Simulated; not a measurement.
# H2BaSb2, PBE: a self-consistent calculation at fixed positions

Program: an electronic-structure code (development build), plane waves with its own PAW datasets. The cell is a known structure type with other elements put in, at an estimated volume. It was generated, and needn't be a real material.

## Input

Lengths are in Å, energies in eV and positions fractional. Keys for the starting density, mixing and convergence are left out.

```yaml
crystal:
  lattice:
    - [2.456693, 4.255114, 0.0]
    - [-2.456693, 4.255114, 0.0]
    - [0.0, 0.0, 5.315367]
  atoms:
    - { symbol: H, position: [0.3333, 0.3334, 0.1232] }
    - { symbol: H, position: [0.6667, 0.6666, 0.8768] }
    - { symbol: Ba, position: [0.0, 0.0, 0.0] }
    - { symbol: Sb, position: [0.3333, 0.3334, 0.468] }
    - { symbol: Sb, position: [0.6667, 0.6666, 0.532] }
kpoints:
  mp_grid: { grid: [4, 4, 4], shift: [0.0, 0.0, 0.0] }
magnetization:
  spin_polarized: false
scf:
  occupations: { method: methfessel_paxton, width: 0.013 }
  lower_state_search: "off"
hamiltonian:
  pseudopotentials: { kind: paw }
  xc: pbe
basis:
  ecutwfc: 420
```

## Result

- Free energy: -18949.7180 eV per cell, -3789.9436 eV per atom (its zero depends on the PAW datasets)
- Energy extrapolated to zero smearing: -18949.7178 eV per cell
- Valence electrons: 42
- k-points at the start of the run: 24
- Spin: not polarised

Electrons near each atom are the smooth valence density's integral over a sphere (radii in Å: H 0.66, Ba 1.40, Sb 1.40). The spheres may overlap, only waves up to 11 Å⁻¹ are summed, and the values aren't ionic charges.

| Atom | Electrons |
|---|---|
| H 1 | 0.64 |
| H 2 | 0.64 |
| Ba 3 | 7.36 |
| Sb 4 | 13.22 |
| Sb 5 | 13.22 |

Long-wave Fourier components of the smooth valence density, as its integral over the cell times exp(-iG·r), in electrons:

| h k l | d, Å | Re | Im |
|---|---|---|---|
| 0 0 1 | 5.315 | -16.2 | 0.00 |
| 0 1 0 | 4.255 | -6.55 | 0.00 |
| 1 0 0 | 4.255 | -6.54 | 0.00 |
| 1 1 0 | 4.255 | -6.54 | 0.00 |
| 0 1 1 | 3.322 | 8.76 | 0.00 |
| 0 1 -1 | 3.322 | 17.0 | 0.00 |
| 1 0 1 | 3.322 | 8.75 | 0.00 |
| 1 0 -1 | 3.322 | 17.0 | 0.00 |
| 1 1 1 | 3.322 | 17.0 | 0.00 |
| 1 1 -1 | 3.322 | 8.75 | 0.00 |
| 0 0 2 | 2.658 | 17.5 | 0.00 |
| 1 2 0 | 2.457 | 18.1 | 0.00 |
| 1 -1 0 | 2.457 | 18.1 | 0.00 |
| 2 1 0 | 2.457 | 18.1 | 0.00 |

This state isn't known to be the ground state.
